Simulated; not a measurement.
# Ho2FeO4, PBE: a self-consistent calculation at fixed positions

Program: an electronic-structure code (development build), plane waves with its own PAW datasets. The cell is a known structure type with other elements put in, at an estimated volume. It was generated, and needn't be a real material.

## Input

Lengths are in Å, energies in eV and positions fractional. Keys for the starting density, mixing and convergence are left out.

```yaml
crystal:
  lattice:
    - [0.0, 3.70093028, 0.0]
    - [3.70093028, 0.0, 0.0]
    - [1.85046463, 1.85046463, -6.06163549]
  atoms:
    - { symbol: Ho, position: [0.35538, 0.35538, 0.28924] }
    - { symbol: Ho, position: [0.64462, 0.64462, 0.71076] }
    - { symbol: Fe, position: [0.0, 0.0, 0.0] }
    - { symbol: O, position: [0.5, 0.0, 0.0] }
    - { symbol: O, position: [0.0, 0.5, 0.0] }
    - { symbol: O, position: [0.1579, 0.1579, 0.6842] }
    - { symbol: O, position: [0.8421, 0.8421, 0.3158] }
kpoints:
  mp_grid: { grid: [5, 5, 3], shift: [0.5, 0.5, 0.0] }
magnetization:
  spin_polarized: true
scf:
  occupations: { method: fermi_dirac, width: 0.1342 }
hamiltonian:
  pseudopotentials: { kind: paw }
  xc: pbe
basis:
  ecutwfc: 420
```

## Result

- Free energy: -29396.1989 eV per cell, -4199.4570 eV per atom (its zero depends on the PAW datasets)
- Energy extrapolated to zero smearing: -29395.9357 eV per cell
- Valence electrons: 82
- k-points at the start of the run: 38 (the crystal's symmetry wasn't imposed)
- Spin: collinear
- Total spin moment of the cell: about 9.3 μB

Electrons near each atom are the smooth valence density's integral over a sphere (radii in Å: Ho 1.40, Fe 1.40, O 0.95). The spheres may overlap, only waves up to 11 Å⁻¹ are summed, and the values aren't ionic charges. The spin moments are the program's own, from other spheres that don't overlap.

| Atom | Electrons | Spin moment, μB |
|---|---|---|
| Ho 1 | 18.88 | 3.48 |
| Ho 2 | 18.88 | 3.48 |
| Fe 3 | 17.52 | 1.91 |
| O 4 | 5.80 | 0.08 |
| O 5 | 5.80 | 0.09 |
| O 6 | 5.67 | 0.01 |
| O 7 | 5.67 | 0.01 |

Long-wave Fourier components of the smooth valence density, as its integral over the cell times exp(-iG·r), in electrons:

| h k l | d, Å | Re | Im |
|---|---|---|---|
| 0 0 1 | 6.062 | 12.3 | 0.00 |
| 0 1 0 | 3.540 | -0.75 | 0.00 |
| 1 0 0 | 3.540 | -0.75 | 0.00 |
| 0 1 1 | 3.540 | -0.75 | 0.00 |
| 1 0 1 | 3.540 | -0.75 | 0.00 |
| 0 0 2 | 3.031 | -9.77 | 0.00 |
| 0 1 -1 | 2.729 | 25.5 | 0.00 |
| 1 0 -1 | 2.729 | 25.5 | 0.00 |
| 0 1 2 | 2.729 | 25.5 | 0.00 |
| 1 0 2 | 2.729 | 25.5 | 0.00 |
| 1 -1 0 | 2.617 | 35.0 | 0.00 |
| 1 1 1 | 2.617 | 35.0 | 0.00 |
| 1 1 0 | 2.403 | -6.41 | 0.00 |
| 1 -1 1 | 2.403 | -6.41 | 0.00 |

This state isn't known to be the ground state. An open f shell has many self-consistent states, and a run often ends in a higher one.
